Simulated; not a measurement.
# Ba2CaOsO6, a composed functional: a self-consistent calculation at fixed positions

Program: an electronic-structure code (development build), plane waves with its own PAW datasets. The cell is a slab in vacuum. It was generated, and needn't be a real material.

## Input

Lengths are in Å, energies in eV and positions fractional. Keys for the starting density, mixing and convergence are left out.

```yaml
crystal:
  lattice:
    - [5.902685, 0.0, 0.0]
    - [2.991129, 5.149323, 0.0]
    - [0.0, 0.0, 20.62600261]
  atoms:
    - { symbol: Ba, position: [0.477901, 0.442269, 0.54260442] }
    - { symbol: Ba, position: [0.749258, 0.796117, 0.41813177] }
    - { symbol: Ca, position: [0.765512, 0.816752, 0.58789882] }
    - { symbol: Os, position: [0.139464, 0.143697, 0.46532647] }
    - { symbol: O, position: [0.410181, 0.970037, 0.52355782] }
    - { symbol: O, position: [0.288348, 0.2882, 0.41210118] }
    - { symbol: O, position: [0.82598, 0.276126, 0.42818007] }
    - { symbol: O, position: [0.907316, 0.974259, 0.5361986] }
    - { symbol: O, position: [0.947045, 0.433679, 0.52643307] }
    - { symbol: O, position: [0.288692, 0.787896, 0.4254395] }
kpoints:
  mp_grid: { grid: [4, 4, 1], shift: [0.0, 0.5, 0.0] }
magnetization:
  spin_polarized: false
scf:
  occupations: { method: gaussian, width: 0.0946 }
  lower_state_search: "off"
hamiltonian:
  pseudopotentials: { kind: paw }
  xc: { exchange: r2scan, correlation: pbe }
efield:
  axis: 3
  dipole_correction: true
  amplitude: 0.121
basis:
  ecutwfc: 500
```

## Result

- Free energy: -28559.0078 eV per cell, -2855.9008 eV per atom (its zero depends on the PAW datasets)
- Energy extrapolated to zero smearing: -28558.9807 eV per cell
- Valence electrons: 82
- k-points at the start of the run: 8
- Spin: not polarised

Electrons near each atom are the smooth valence density's integral over a sphere (radii in Å: Ba 1.40, Ca 1.40, Os 1.40, O 0.95). The spheres may overlap, only waves up to 11 Å⁻¹ are summed, and the values aren't ionic charges.

| Atom | Electrons |
|---|---|
| Ba 1 | 7.33 |
| Ba 2 | 7.33 |
| Ca 3 | 9.04 |
| Os 4 | 15.79 |
| O 5 | 5.79 |
| O 6 | 5.64 |
| O 7 | 5.75 |
| O 8 | 5.71 |
| O 9 | 5.70 |
| O 10 | 5.59 |

Long-wave Fourier components of the smooth valence density, as its integral over the cell times exp(-iG·r), in electrons:

| h k l | d, Å | Re | Im |
|---|---|---|---|
| 0 0 1 | 20.626 | -75.1 | -5.79 |
| 0 0 2 | 10.313 | 56.7 | 9.75 |
| 0 0 3 | 6.875 | -32.8 | -10.4 |
| 0 0 4 | 5.157 | 9.94 | 7.42 |
| 0 1 0 | 5.149 | 11.8 | -4.70 |
| 1 1 0 | 5.138 | -9.27 | -10.8 |
| 1 0 0 | 5.104 | 7.63 | -0.46 |
| 0 1 1 | 4.996 | -16.0 | 4.67 |
| 0 1 -1 | 4.996 | -6.19 | 6.09 |
| 1 1 1 | 4.986 | 2.42 | 10.6 |
| 1 1 -1 | 4.986 | 13.3 | 11.5 |
| 1 0 1 | 4.955 | -13.9 | -0.13 |
| 1 0 -1 | 4.955 | -1.03 | 2.69 |
| 0 1 2 | 4.607 | 17.7 | -5.54 |

This state isn't known to be the ground state.
